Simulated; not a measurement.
# O6NdNbBa2, PBE: a self-consistent calculation at fixed positions

Program: an electronic-structure code (development build), plane waves with its own PAW datasets. The cell is disordered. It was generated, and needn't be a real material.

## Input

Lengths are in Å, energies in eV and positions fractional. Keys for the starting density, mixing and convergence are left out.

```yaml
crystal:
  lattice:
    - [5.852342, 0.235911, -1.385212]
    - [0.7476, 5.320512, 0.249471]
    - [0.447138, 0.196631, 5.247458]
  atoms:
    - { symbol: O, position: [0.886586, 0.900651, 0.576628] }
    - { symbol: O, position: [0.220872, 0.897354, 0.94667] }
    - { symbol: O, position: [0.446587, 0.656212, 0.033433] }
    - { symbol: O, position: [0.699814, 0.454805, 0.943187] }
    - { symbol: Nd, position: [0.145085, 0.39467, 0.918114] }
    - { symbol: O, position: [0.636761, 0.801114, 0.599416] }
    - { symbol: O, position: [0.226798, 0.573228, 0.492659] }
    - { symbol: Nb, position: [0.280634, 0.977288, 0.385529] }
    - { symbol: Ba, position: [0.790939, 0.919026, 0.047457] }
    - { symbol: Ba, position: [0.636913, 0.348689, 0.472317] }
kpoints:
  mp_grid: { grid: [3, 4, 4], shift: [0.5, 0.0, 0.5] }
magnetization:
  spin_polarized: false
scf:
  occupations: { method: fermi_dirac }
  lower_state_search: "off"
hamiltonian:
  pseudopotentials: { kind: paw }
  xc: pbe
basis:
  ecutwfc: 420
```

## Result

- Free energy: -27181.3919 eV per cell, -2718.1392 eV per atom (its zero depends on the PAW datasets)
- Energy extrapolated to zero smearing: -27181.0425 eV per cell
- Valence electrons: 83
- k-points at the start of the run: 24
- Spin: not polarised

Electrons near each atom are the smooth valence density's integral over a sphere (radii in Å: O 0.95, Nd 1.40, Nb 1.40, Ba 1.40). The spheres may overlap, only waves up to 11 Å⁻¹ are summed, and the values aren't ionic charges.

| Atom | Electrons |
|---|---|
| O 1 | 5.51 |
| O 2 | 5.50 |
| O 3 | 5.47 |
| O 4 | 5.53 |
| Nd 5 | 11.49 |
| O 6 | 5.52 |
| O 7 | 5.51 |
| Nb 8 | 11.06 |
| Ba 9 | 7.47 |
| Ba 10 | 7.52 |

Long-wave Fourier components of the smooth valence density, as its integral over the cell times exp(-iG·r), in electrons:

| h k l | d, Å | Re | Im |
|---|---|---|---|
| 1 0 0 | 5.858 | -2.77 | -6.26 |
| 0 1 0 | 5.267 | 0.95 | 9.89 |
| 0 0 1 | 5.176 | 2.06 | 3.35 |
| 1 1 0 | 4.322 | 3.90 | -3.66 |
| 1 0 -1 | 4.238 | 8.80 | -6.13 |
| 0 1 1 | 3.939 | -9.32 | -8.81 |
| 1 -1 0 | 3.607 | 3.36 | 3.41 |
| 1 0 1 | 3.598 | -1.49 | 2.82 |
| 0 1 -1 | 3.486 | -7.86 | 3.19 |
| 1 1 -1 | 3.352 | 2.98 | -1.72 |
| 1 1 1 | 3.284 | -4.06 | -10.4 |
| 1 -1 -1 | 3.254 | 7.80 | 2.78 |
| 2 0 0 | 2.929 | -19.5 | -8.12 |
| 2 1 0 | 2.781 | -10.9 | 11.5 |

This state isn't known to be the ground state.
